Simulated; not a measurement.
# AgNMn3, a composed functional: a self-consistent calculation at fixed positions

Program: an electronic-structure code (development build), plane waves with its own PAW datasets. The cell is strained, with displaced atoms. It was generated, and needn't be a real material.

## Input

Lengths are in Å, energies in eV and positions fractional. Keys for the starting density, mixing and convergence are left out.

```yaml
crystal:
  lattice:
    - [4.063943, 0.10935, 0.012714]
    - [0.10935, 4.083984, 0.044618]
    - [0.012714, 0.044618, 3.957279]
  atoms:
    - { symbol: Ag, position: [0.00666, 0.985302, 0.003283] }
    - { symbol: "N", position: [0.508626, 0.501988, 0.470734] }
    - { symbol: Mn, position: [0.021253, 0.490042, 0.490867], spin: 4.5 }
    - { symbol: Mn, position: [0.509028, 0.021467, 0.482903], spin: 4.5 }
    - { symbol: Mn, position: [0.494789, 0.475833, 0.995075], spin: -4.5 }
kpoints:
  mp_grid: { grid: [3, 3, 3], shift: [0, 0, 0] }
magnetization:
  spin_polarized: true
scf:
  occupations: { method: fermi_dirac }
hamiltonian:
  pseudopotentials: { kind: paw }
  xc:
    exchange: pbe
    correlation: pbe
    exx: { coeff: 0.152, omega: 0.206 }
basis:
  ecutwfc: 420
```

## Result

The hybrid ran on the mesh above. Its free energy and density were then corrected to a 5×5×5 mesh, by adding the change that a PBE run showed between the two meshes.

- Free energy: -19671.7005 eV per cell, -3934.3401 eV per atom (its zero depends on the PAW datasets)
- Valence electrons: 69
- k-points at the start of the run: 14
- Spin: collinear
- Total spin moment of the cell: about 4.0 μB

Electrons near each atom are the smooth valence density's integral over a sphere (radii in Å: Ag 1.40, N 1.02, Mn 1.40). The spheres may overlap, only waves up to 11 Å⁻¹ are summed, and the values aren't ionic charges. The spin moments are the program's own, from other spheres that don't overlap.

| Atom | Electrons | Spin moment, μB |
|---|---|---|
| Ag 1 | 18.26 | 0.01 |
| N 2 | 5.11 | -0.05 |
| Mn 3 | 14.53 | 3.40 |
| Mn 4 | 14.54 | 3.37 |
| Mn 5 | 14.70 | -3.21 |

Long-wave Fourier components of the smooth valence density, as its integral over the cell times exp(-iG·r), in electrons:

| h k l | d, Å | Re | Im |
|---|---|---|---|
| 0 1 0 | 4.079 | -1.00 | -2.77 |
| 1 0 0 | 4.059 | -1.08 | -1.74 |
| 0 0 1 | 3.957 | -0.82 | -2.64 |
| 1 1 0 | 2.958 | 5.59 | 5.00 |
| 0 1 1 | 2.872 | 5.42 | 1.10 |
| 1 0 1 | 2.841 | 5.33 | 0.31 |
| 1 0 -1 | 2.826 | 5.26 | -0.78 |
| 0 1 -1 | 2.809 | 5.50 | 1.96 |
| 1 -1 0 | 2.803 | 5.32 | -1.76 |
| 1 1 1 | 2.392 | 33.8 | 0.99 |
| 1 1 -1 | 2.347 | 33.0 | -0.96 |
| 1 -1 -1 | 2.300 | 32.5 | -4.19 |
| 1 -1 1 | 2.275 | 32.2 | -2.23 |
| 0 2 0 | 2.039 | 32.9 | 2.71 |

This state isn't known to be the ground state.
